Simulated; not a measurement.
# Ge2YbPd2, PBE: a self-consistent calculation at fixed positions

Program: an electronic-structure code (development build), plane waves with its own PAW datasets. The cell is a crystal's, with a point defect. It was generated, and needn't be a real material.

## Input

Lengths are in Å, energies in eV and positions fractional. Keys for the starting density, mixing and convergence are left out.

```yaml
crystal:
  lattice:
    - [-0.049689, 4.258782, 0.018741]
    - [4.320895, -0.049689, -0.079305]
    - [2.228169, 2.082672, -5.042755]
  atoms:
    - { symbol: Ge, position: [0.006324, 0.004987, 0.001027] }
    - { symbol: Ge, position: [0.367811, 0.380818, 0.257358] }
    - { symbol: Yb, position: [0.623789, 0.622562, 0.755926] }
    - { symbol: Pd, position: [0.74659, 0.250277, 0.506501] }
    - { symbol: Pd, position: [0.242241, 0.743974, 0.498521] }
kpoints:
  mp_grid: { grid: [5, 5, 4], shift: [0.5, 0.0, 0.0] }
magnetization:
  spin_polarized: true
scf:
  occupations: { method: cold, width: 0.0472 }
hamiltonian:
  pseudopotentials: { kind: paw }
  xc: pbe
basis:
  ecutwfc: 420
```

## Result

- Free energy: -36329.9118 eV per cell, -7265.9824 eV per atom (its zero depends on the PAW datasets)
- Energy extrapolated to zero smearing: -36329.9118 eV per cell
- Valence electrons: 88
- k-points at the start of the run: 51
- Spin: collinear, with every site's spin moment under 0.01 μB

Electrons near each atom are the smooth valence density's integral over a sphere (radii in Å: Ge 1.40, Yb 1.40, Pd 1.40). The spheres may overlap, only waves up to 11 Å⁻¹ are summed, and the values aren't ionic charges.

| Atom | Electrons |
|---|---|
| Ge 1 | 12.53 |
| Ge 2 | 13.25 |
| Yb 3 | 22.65 |
| Pd 4 | 17.58 |
| Pd 5 | 17.58 |

Long-wave Fourier components of the smooth valence density, as its integral over the cell times exp(-iG·r), in electrons:

| h k l | d, Å | Re | Im |
|---|---|---|---|
| 0 0 1 | 5.010 | -18.3 | 8.92 |
| 0 1 1 | 4.019 | -8.62 | -5.07 |
| 1 0 0 | 3.930 | -9.54 | 4.66 |
| 0 1 0 | 3.913 | -11.2 | 5.24 |
| 1 0 1 | 3.907 | -11.6 | -5.63 |
| 1 -1 0 | 3.067 | 12.4 | 0.20 |
| 1 1 1 | 2.998 | 12.4 | -2.22 |
| 0 1 2 | 2.690 | 24.8 | -6.26 |
| 1 -1 -1 | 2.654 | 29.2 | -5.61 |
| 1 0 -1 | 2.638 | 26.1 | 5.12 |
| 1 0 2 | 2.618 | 26.6 | -5.77 |
| 0 1 -1 | 2.596 | 24.9 | 4.66 |
| 1 1 2 | 2.595 | 29.2 | 5.84 |
| 1 -1 1 | 2.579 | 30.1 | 5.98 |

This state isn't known to be the ground state.
